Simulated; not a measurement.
# Mn8Sn4, a composed functional: a self-consistent calculation at fixed positions

Program: an electronic-structure code (development build), plane waves with its own PAW datasets. The cell is disordered. It was generated, and needn't be a real material.

## Input

Lengths are in Å, energies in eV and positions fractional. Keys for the starting density, mixing and convergence are left out.

```yaml
crystal:
  lattice:
    - [5.97587, -0.207199, -1.398236]
    - [-1.115007, 5.332388, 1.128043]
    - [-0.54876, -0.809872, 6.094278]
  atoms:
    - { symbol: Mn, position: [0.326699, 0.320319, 0.949419] }
    - { symbol: Mn, position: [0.065401, 0.968697, 0.631731] }
    - { symbol: Mn, position: [0.249014, 0.349509, 0.410845] }
    - { symbol: Mn, position: [0.703784, 0.088004, 0.311322] }
    - { symbol: Mn, position: [0.973131, 0.386055, 0.633885] }
    - { symbol: Mn, position: [0.403866, 0.790803, 0.627854] }
    - { symbol: Mn, position: [0.976792, 0.084812, 0.072679] }
    - { symbol: Mn, position: [0.724692, 0.379652, 0.890295] }
    - { symbol: Sn, position: [0.626488, 0.729458, 0.040995] }
    - { symbol: Sn, position: [0.016361, 0.68352, 0.307711] }
    - { symbol: Sn, position: [0.285815, 0.867185, 0.067832] }
    - { symbol: Sn, position: [0.664683, 0.629136, 0.460288] }
kpoints:
  mp_grid: { grid: [3, 4, 3], shift: [0.5, 0.5, 0.0] }
magnetization:
  spin_polarized: false
scf:
  occupations: { method: fermi_dirac }
  lower_state_search: "off"
hamiltonian:
  pseudopotentials: { kind: paw }
  xc: { exchange: r2scan, correlation: pbe }
basis:
  ecutwfc: 500
```

## Result

- Free energy: -55359.6954 eV per cell, -4613.3079 eV per atom (its zero depends on the PAW datasets)
- Energy extrapolated to zero smearing: -55359.3419 eV per cell
- Valence electrons: 176
- k-points at the start of the run: 18
- Spin: not polarised

Electrons near each atom are the smooth valence density's integral over a sphere (radii in Å: Mn 1.40, Sn 1.40). The spheres may overlap, only waves up to 11 Å⁻¹ are summed, and the values aren't ionic charges.

| Atom | Electrons |
|---|---|
| Mn 1 | 14.62 |
| Mn 2 | 14.61 |
| Mn 3 | 14.48 |
| Mn 4 | 14.58 |
| Mn 5 | 14.72 |
| Mn 6 | 14.51 |
| Mn 7 | 14.83 |
| Mn 8 | 14.42 |
| Sn 9 | 13.08 |
| Sn 10 | 12.97 |
| Sn 11 | 12.73 |
| Sn 12 | 12.82 |

Long-wave Fourier components of the smooth valence density, as its integral over the cell times exp(-iG·r), in electrons:

| h k l | d, Å | Re | Im |
|---|---|---|---|
| 0 0 1 | 5.874 | -2.12 | -5.01 |
| 1 0 0 | 5.645 | 10.5 | -2.16 |
| 0 1 0 | 5.351 | -0.30 | -0.03 |
| 1 0 -1 | 4.844 | -18.9 | 3.83 |
| 1 -1 0 | 4.510 | 10.5 | 10.1 |
| 1 -1 -1 | 4.088 | 1.77 | -4.20 |
| 0 1 1 | 3.974 | 15.4 | -20.3 |
| 0 1 -1 | 3.938 | 2.13 | 0.42 |
| 1 0 1 | 3.578 | -3.62 | 2.83 |
| 1 1 0 | 3.462 | 8.39 | -21.2 |
| 1 1 -1 | 3.240 | -15.9 | -12.4 |
| 1 -1 1 | 3.220 | 14.3 | -12.6 |
| 1 0 -2 | 2.990 | 1.95 | 9.03 |
| 0 0 2 | 2.937 | 24.7 | -7.19 |

This state isn't known to be the ground state.
